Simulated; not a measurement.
# Sn2As3SbZn2, a composed functional: a self-consistent calculation at fixed positions

Program: an electronic-structure code (development build), plane waves with its own PAW datasets. The cell is a crystal's, with a point defect. It was generated, and needn't be a real material.

## Input

Lengths are in Å, energies in eV and positions fractional. Keys for the starting density, mixing and convergence are left out.

```yaml
crystal:
  lattice:
    - [0.110691, 5.941111, -0.154189]
    - [5.922953, 0.110691, -0.003581]
    - [3.020403, 3.18009, -5.923326]
  atoms:
    - { symbol: Sn, position: [0.481711, 0.512379, 0.002547] }
    - { symbol: Sn, position: [0.222413, 0.717204, 0.519362] }
    - { symbol: As, position: [0.360678, 0.36566, 0.784218] }
    - { symbol: As, position: [0.618894, 0.140011, 0.258596] }
    - { symbol: Sb, position: [0.903494, 0.891767, 0.768838] }
    - { symbol: As, position: [0.13868, 0.633987, 0.251952] }
    - { symbol: Zn, position: [0.993445, 0.014508, 0.979435] }
    - { symbol: Zn, position: [0.740837, 0.228605, 0.520866] }
kpoints:
  mp_grid: { grid: [4, 4, 3], shift: [0.5, 0.0, 0.5] }
magnetization:
  spin_polarized: false
scf:
  occupations: { method: fermi_dirac }
  lower_state_search: "off"
hamiltonian:
  pseudopotentials: { kind: paw }
  xc: { exchange: b88, correlation: none }
basis:
  ecutwfc: 420
```

## Result

- Free energy: -39416.3196 eV per cell, -4927.0400 eV per atom (its zero depends on the PAW datasets)
- Energy extrapolated to zero smearing: -39416.3139 eV per cell
- Valence electrons: 112
- k-points at the start of the run: 24
- Spin: not polarised

Electrons near each atom are the smooth valence density's integral over a sphere (radii in Å: Sn 1.40, As 1.40, Sb 1.40, Zn 1.40). The spheres may overlap, only waves up to 11 Å⁻¹ are summed, and the values aren't ionic charges.

| Atom | Electrons |
|---|---|
| Sn 1 | 12.51 |
| Sn 2 | 12.46 |
| As 3 | 14.23 |
| As 4 | 14.07 |
| Sb 5 | 13.53 |
| As 6 | 14.28 |
| Zn 7 | 11.53 |
| Zn 8 | 11.20 |

Long-wave Fourier components of the smooth valence density, as its integral over the cell times exp(-iG·r), in electrons:

| h k l | d, Å | Re | Im |
|---|---|---|---|
| 0 0 1 | 5.838 | 3.53 | 2.99 |
| 1 0 1 | 5.404 | -0.89 | 3.02 |
| 0 1 0 | 5.281 | -1.18 | -1.64 |
| 0 1 1 | 5.280 | 0.54 | 1.37 |
| 1 0 0 | 5.180 | 1.19 | -5.55 |
| 1 1 1 | 4.271 | 1.86 | -0.19 |
| 1 -1 0 | 4.114 | -1.07 | 2.62 |
| 1 1 2 | 3.510 | 24.6 | -38.9 |
| 1 -1 1 | 3.422 | 38.8 | 43.0 |
| 1 1 0 | 3.387 | 38.3 | 46.7 |
| 1 0 2 | 3.335 | 1.94 | 3.25 |
| 1 -1 -1 | 3.307 | 39.9 | -38.2 |
| 0 1 -1 | 3.253 | -2.04 | -2.51 |
| 0 1 2 | 3.252 | 1.42 | 3.25 |

This state isn't known to be the ground state.
